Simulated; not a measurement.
# Lu2V2O8, r2SCAN: a self-consistent calculation at fixed positions

Program: an electronic-structure code (development build), plane waves with its own PAW datasets. The cell matches entry 9013520 of the Crystallography Open Database, at 0.981 times its volume per atom.

## Input

Lengths are in Å, energies in eV and positions fractional. Keys for the starting density, mixing and convergence are left out.

```yaml
crystal:
  lattice:
    - [-3.49027533, 3.49027533, 3.10073944]
    - [3.49027533, -3.49027533, 3.10073944]
    - [3.49027533, 3.49027533, -3.10073944]
  atoms:
    - { symbol: Lu, position: [0.875, 0.125, 0.75] }
    - { symbol: Lu, position: [0.125, 0.875, 0.25] }
    - { symbol: V, position: [0.625, 0.375, 0.25] }
    - { symbol: V, position: [0.375, 0.625, 0.75] }
    - { symbol: O, position: [0.6418, 0.205, 0.4368] }
    - { symbol: O, position: [0.205, 0.2682, 0.5632] }
    - { symbol: O, position: [0.2682, 0.205, 0.0632] }
    - { symbol: O, position: [0.205, 0.6418, 0.9368] }
    - { symbol: O, position: [0.3582, 0.795, 0.5632] }
    - { symbol: O, position: [0.795, 0.3582, 0.0632] }
    - { symbol: O, position: [0.7318, 0.795, 0.9368] }
    - { symbol: O, position: [0.795, 0.7318, 0.4368] }
kpoints:
  mp_grid: { grid: [4, 4, 4], shift: [0.5, 0.5, 0.5] }
magnetization:
  spin_polarized: false
scf:
  occupations: { method: fermi_dirac }
  lower_state_search: "off"
hamiltonian:
  pseudopotentials: { kind: paw }
  xc: r2scan
basis:
  ecutwfc: 500
```

## Result

- Free energy: -39888.2618 eV per cell, -3324.0218 eV per atom (its zero depends on the PAW datasets)
- Energy extrapolated to zero smearing: -39888.2618 eV per cell
- Valence electrons: 124
- k-points at the start of the run: 11
- Spin: not polarised

Electrons near each atom are the smooth valence density's integral over a sphere (radii in Å: Lu 1.40, V 1.40, O 0.95). The spheres may overlap, only waves up to 11 Å⁻¹ are summed, and the values aren't ionic charges.

| Atom | Electrons |
|---|---|
| Lu 1 | 22.92 |
| Lu 2 | 22.92 |
| V 3 | 15.33 |
| V 4 | 15.33 |
| O 5 | 5.82 |
| O 6 | 5.82 |
| O 7 | 5.82 |
| O 8 | 5.82 |
| O 9 | 5.82 |
| O 10 | 5.82 |
| O 11 | 5.82 |
| O 12 | 5.82 |

Long-wave Fourier components of the smooth valence density, as its integral over the cell times exp(-iG·r), in electrons:

| h k l | d, Å | Re | Im |
|---|---|---|---|
| 0 1 0 | 4.636 | 12.7 | 0.00 |
| 0 1 -1 | 4.636 | -12.7 | 0.00 |
| 1 0 0 | 4.636 | 12.7 | 0.00 |
| 1 0 -1 | 4.636 | 12.7 | 0.00 |
| 1 -1 1 | 3.490 | -60.8 | 0.00 |
| 1 -1 -1 | 3.490 | 60.8 | 0.00 |
| 0 1 1 | 2.788 | 2.59 | 0.00 |
| 0 1 -2 | 2.788 | -2.59 | 0.00 |
| 1 0 1 | 2.788 | -2.59 | 0.00 |
| 1 0 -2 | 2.788 | -2.59 | 0.00 |
| 1 -2 0 | 2.788 | -2.59 | 0.00 |
| 1 -2 1 | 2.788 | -2.59 | 0.00 |
| 2 -1 0 | 2.788 | -2.59 | 0.00 |
| 2 -1 -1 | 2.788 | 2.59 | 0.00 |

This state isn't known to be the ground state.
